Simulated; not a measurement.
# Eu2Zn2, PBE +U: a self-consistent calculation at fixed positions

Program: an electronic-structure code (development build), plane waves with its own PAW datasets. The cell matches entry 1524569 of the Crystallography Open Database, at 1.016 times its volume per atom.

## Input

Lengths are in Å, energies in eV and positions fractional. Keys for the starting density, mixing and convergence are left out.

```yaml
crystal:
  lattice:
    - [3.82814432, 3.82814432, 0.0]
    - [3.82814432, -3.82814432, 0.0]
    - [0.0, 0.0, 3.82814432]
  atoms:
    - { symbol: Eu, position: [0.0, 0.0, 0.0] }
    - { symbol: Eu, position: [0.5, 0.5, 0.0] }
    - { symbol: Zn, position: [0.0, 0.5, 0.5] }
    - { symbol: Zn, position: [0.5, 0.0, 0.5] }
kpoints:
  mp_grid: { grid: [4, 4, 5], shift: [0.5, 0.5, 0.5] }
magnetization:
  spin_polarized: true
scf:
  occupations: { method: cold, width: 0.0338 }
hamiltonian:
  pseudopotentials: { kind: paw }
  xc: pbe
  hubbard:
    projectors: all-electron-ortho-atomic
    sites: [{ species: Eu, l: f, u_eff: 3.3 }]
basis:
  ecutwfc: 420
```

## Result

- Free energy: -24171.6950 eV per cell, -6042.9238 eV per atom (its zero depends on the PAW datasets)
- Energy extrapolated to zero smearing: -24171.6945 eV per cell
- Valence electrons: 58
- k-points at the start of the run: 40 (the crystal's symmetry wasn't imposed)
- Spin: collinear
- Total spin moment of the cell: about 0.0 μB

Electrons near each atom are the smooth valence density's integral over a sphere (radii in Å: Eu 1.40, Zn 1.40). The spheres may overlap, only waves up to 11 Å⁻¹ are summed, and the values aren't ionic charges. The spin moments are the program's own, from other spheres that don't overlap.

| Atom | Electrons | Spin moment, μB |
|---|---|---|
| Eu 1 | 14.85 | -6.97 |
| Eu 2 | 14.85 | 6.96 |
| Zn 3 | 11.04 | -0.01 |
| Zn 4 | 11.04 | -0.01 |

Long-wave Fourier components of the smooth valence density, as its integral over the cell times exp(-iG·r), in electrons:

| h k l | d, Å | Re | Im |
|---|---|---|---|
| 0 0 1 | 3.828 | 4.28 | 0.00 |
| 1 1 0 | 3.828 | 4.31 | 0.00 |
| 1 -1 0 | 3.828 | 4.31 | 0.00 |
| 0 2 0 | 2.707 | 33.6 | 0.00 |
| 1 1 1 | 2.707 | 33.6 | 0.00 |
| 1 1 -1 | 2.707 | 33.6 | 0.00 |
| 1 -1 1 | 2.707 | 33.6 | 0.00 |
| 1 -1 -1 | 2.707 | 33.6 | 0.00 |
| 2 0 0 | 2.707 | 33.6 | 0.00 |
| 0 2 1 | 2.210 | 0.50 | 0.00 |
| 0 2 -1 | 2.210 | 0.50 | 0.00 |
| 2 0 1 | 2.210 | 0.50 | 0.00 |
| 2 0 -1 | 2.210 | 0.50 | 0.00 |
| 0 0 2 | 1.914 | 23.5 | 0.00 |

This state isn't known to be the ground state.
